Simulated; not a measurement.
# Br4, r2SCAN: a self-consistent calculation at fixed positions

Program: an electronic-structure code (development build), plane waves with its own PAW datasets. The cell is a known structure type with other elements put in, at an estimated volume. It was generated, and needn't be a real material.

## Input

Lengths are in Å, energies in eV and positions fractional. Keys for the starting density, mixing and convergence are left out.

```yaml
crystal:
  lattice:
    - [2.583357, 1.762619, 0.0]
    - [2.583357, -1.762619, 0.0]
    - [0.0, 0.0, -8.114395]
  atoms:
    - { symbol: Br, position: [0.194, 0.806, 0.872] }
    - { symbol: Br, position: [0.306, 0.694, 0.372] }
    - { symbol: Br, position: [0.806, 0.194, 0.128] }
    - { symbol: Br, position: [0.694, 0.306, 0.628] }
kpoints:
  mp_grid: { grid: [6, 6, 3], shift: [0.5, 0.5, 0.0] }
magnetization:
  spin_polarized: false
scf:
  occupations: { method: fermi_dirac }
  lower_state_search: "off"
hamiltonian:
  pseudopotentials: { kind: paw }
  xc: r2scan
basis:
  ecutwfc: 500
```

## Result

- Free energy: -11167.9714 eV per cell, -2791.9929 eV per atom (its zero depends on the PAW datasets)
- Energy extrapolated to zero smearing: -11167.9599 eV per cell
- Valence electrons: 28
- k-points at the start of the run: 24
- Spin: not polarised

Electrons near each atom are the smooth valence density's integral over a sphere (radii in Å: Br 1.40). The spheres may overlap, only waves up to 11 Å⁻¹ are summed, and the values aren't ionic charges.

| Atom | Electrons |
|---|---|
| Br 1 | 6.17 |
| Br 2 | 6.17 |
| Br 3 | 6.17 |
| Br 4 | 6.17 |

Long-wave Fourier components of the smooth valence density, as its integral over the cell times exp(-iG·r), in electrons:

| h k l | d, Å | Re | Im |
|---|---|---|---|
| 0 0 2 | 4.057 | -0.62 | 0.00 |
| 0 1 1 | 2.741 | 2.18 | 0.00 |
| 0 1 -1 | 2.741 | 2.18 | 0.00 |
| 1 0 1 | 2.741 | 2.18 | 0.00 |
| 1 0 -1 | 2.741 | 2.18 | 0.00 |
| 1 1 0 | 2.583 | 7.66 | 0.00 |
| 0 1 2 | 2.366 | -6.04 | 0.00 |
| 0 1 -2 | 2.366 | 6.04 | 0.00 |
| 1 0 2 | 2.366 | 6.04 | 0.00 |
| 1 0 -2 | 2.366 | -6.04 | 0.00 |
| 1 1 2 | 2.179 | -0.15 | 0.00 |
| 1 1 -2 | 2.179 | -0.15 | 0.00 |
| 0 0 4 | 2.029 | -3.79 | 0.00 |
| 0 1 3 | 1.982 | -0.94 | 0.00 |

This state isn't known to be the ground state.
